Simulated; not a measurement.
# Zn4Ge4Li8, a composed functional: a self-consistent calculation at fixed positions

Program: an electronic-structure code (development build), plane waves with its own PAW datasets. The cell is a slab in vacuum. It was generated, and needn't be a real material.

## Input

Lengths are in Å, energies in eV and positions fractional. Keys for the starting density, mixing and convergence are left out.

```yaml
crystal:
  lattice:
    - [4.157106, 0.0, 0.0]
    - [2.135666, 3.884328, 0.0]
    - [0.0, 0.0, 29.84884843]
  atoms:
    - { symbol: Zn, position: [0.045021, 0.023462, 0.38327299] }
    - { symbol: Zn, position: [0.33934, 0.305327, 0.49164159] }
    - { symbol: Zn, position: [0.693903, 0.560912, 0.59904023] }
    - { symbol: Zn, position: [0.010765, 0.82934, 0.7152319] }
    - { symbol: Ge, position: [0.69022, 0.741857, 0.34176733] }
    - { symbol: Ge, position: [0.997458, 0.974515, 0.47242574] }
    - { symbol: Ge, position: [0.362674, 0.265412, 0.58070872] }
    - { symbol: Ge, position: [0.699347, 0.551369, 0.68889096] }
    - { symbol: Li, position: [0.023414, 0.072492, 0.28476811] }
    - { symbol: Li, position: [0.37095, 0.27957, 0.41352041] }
    - { symbol: Li, position: [0.648682, 0.628552, 0.53101879] }
    - { symbol: Li, position: [0.968428, 0.951367, 0.63673366] }
    - { symbol: Li, position: [0.355806, 0.336982, 0.32871163] }
    - { symbol: Li, position: [0.662943, 0.67586, 0.44334257] }
    - { symbol: Li, position: [0.049112, 0.909913, 0.54848827] }
    - { symbol: Li, position: [0.319361, 0.215083, 0.66436908] }
kpoints:
  mp_grid: { grid: [5, 5, 1], shift: [0.0, 0.5, 0.0] }
magnetization:
  spin_polarized: false
scf:
  occupations: { method: fermi_dirac }
  lower_state_search: "off"
hamiltonian:
  pseudopotentials: { kind: paw }
  xc:
    exchange: { pbe: { weight: 1.0, kappa: 1.002, mu: 0.2757 } }
    correlation: pbe
efield:
  axis: 3
  dipole_correction: true
basis:
  ecutwfc: 420
```

## Result

- Free energy: -32331.6354 eV per cell, -2020.7272 eV per atom (its zero depends on the PAW datasets)
- Energy extrapolated to zero smearing: -32331.5963 eV per cell
- Valence electrons: 128
- k-points at the start of the run: 13
- Spin: not polarised

Electrons near each atom are the smooth valence density's integral over a sphere (radii in Å: Zn 1.40, Ge 1.40, Li 1.40). The spheres may overlap, only waves up to 11 Å⁻¹ are summed, and the values aren't ionic charges.

| Atom | Electrons |
|---|---|
| Zn 1 | 11.28 |
| Zn 2 | 11.49 |
| Zn 3 | 11.53 |
| Zn 4 | 11.20 |
| Ge 5 | 12.92 |
| Ge 6 | 13.15 |
| Ge 7 | 13.16 |
| Ge 8 | 13.05 |
| Li 9 | 2.41 |
| Li 10 | 2.98 |
| Li 11 | 3.16 |
| Li 12 | 2.91 |
| Li 13 | 2.95 |
| Li 14 | 2.89 |
| Li 15 | 3.11 |
| Li 16 | 2.99 |

Long-wave Fourier components of the smooth valence density, as the integral over the cell of the density times exp(-iG·r), in electrons:

| h k l | d, Å | Re | Im |
|---|---|---|---|
| 0 0 1 | 29.849 | -88.5 | 13.8 |
| 0 0 2 | 14.924 | 13.4 | -7.21 |
| 0 0 3 | 9.950 | 23.6 | -7.55 |
| 0 0 4 | 7.462 | -7.54 | 5.35 |
| 0 0 5 | 5.970 | -15.4 | 10.8 |
| 0 0 6 | 4.975 | 11.1 | -12.2 |
| 0 0 7 | 4.264 | 4.98 | -13.1 |
| 0 1 0 | 3.884 | 2.86 | 5.14 |
| 0 1 1 | 3.852 | -5.79 | -11.6 |
| 0 1 -1 | 3.852 | -1.53 | 21.6 |
| 0 1 2 | 3.759 | 0.20 | 1.81 |
| 0 1 -2 | 3.759 | 11.6 | -43.5 |
| 0 0 8 | 3.731 | -4.08 | 40.7 |
| 1 1 0 | 3.688 | 0.58 | -3.03 |

This state isn't known to be the ground state.
